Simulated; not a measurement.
# O2, PBE: a self-consistent calculation at fixed positions

Program: an electronic-structure code (development build), plane waves with its own PAW datasets. The system is an isolated atom, molecule or cluster in a periodic box.

## Input

Lengths are in Å, energies in eV and positions fractional. Keys for the starting density, mixing and convergence are left out.

```yaml
crystal:
  lattice:
    - [7.605018, 0.0, 0.0]
    - [0.0, 9.939701, 0.0]
    - [0.0, 0.0, 7.73803]
  atoms:
    - { symbol: O, position: [0.191962, 0.379621, 0.08509] }
    - { symbol: O, position: [0.292173, 0.313621, 0.981559] }
kpoints:
  mp_grid: { grid: [1, 1, 1], shift: [0.0, 0.0, 0.0] }
magnetization:
  spin_polarized: false
scf:
  occupations: { method: fermi_dirac }
  lower_state_search: "off"
hamiltonian:
  pseudopotentials: { kind: paw }
  xc: pbe
basis:
  ecutwfc: 420
```

## Result

- Free energy: -1128.9443 eV per cell, -564.4721 eV per atom (its zero depends on the PAW datasets)
- Energy extrapolated to zero smearing: -1128.8057 eV per cell
- Valence electrons: 12
- k-points at the start of the run: 1
- Spin: not polarised

Electrons near each atom are the smooth valence density's integral over a sphere (radii in Å: O 0.95). The spheres may overlap, only waves up to 11 Å⁻¹ are summed, and the values aren't ionic charges.

| Atom | Electrons |
|---|---|
| O 1 | 5.66 |
| O 2 | 5.66 |

Long-wave Fourier components of the smooth valence density, as its integral over the cell times exp(-iG·r), in electrons:

| h k l | d, Å | Re | Im |
|---|---|---|---|
| 0 1 0 | 9.940 | -6.47 | -9.31 |
| 0 0 1 | 7.738 | 10.5 | -2.23 |
| 1 0 0 | 7.605 | 0.54 | -10.7 |
| 0 1 1 | 6.106 | -6.86 | -6.45 |
| 0 1 -1 | 6.106 | -4.21 | -10.0 |
| 1 1 0 | 6.040 | -9.22 | 5.74 |
| 1 -1 0 | 6.040 | 7.49 | 5.77 |
| 1 0 1 | 5.424 | -1.70 | -10.6 |
| 1 0 -1 | 5.424 | 2.19 | -8.26 |
| 0 2 0 | 4.970 | -3.34 | 8.97 |
| 1 1 1 | 4.761 | -7.27 | 7.00 |
| 1 1 -1 | 4.761 | -8.81 | 3.20 |
| 1 -1 1 | 4.761 | 9.14 | 4.39 |
| 1 -1 -1 | 4.761 | 4.39 | 5.17 |

This state isn't known to be the ground state.
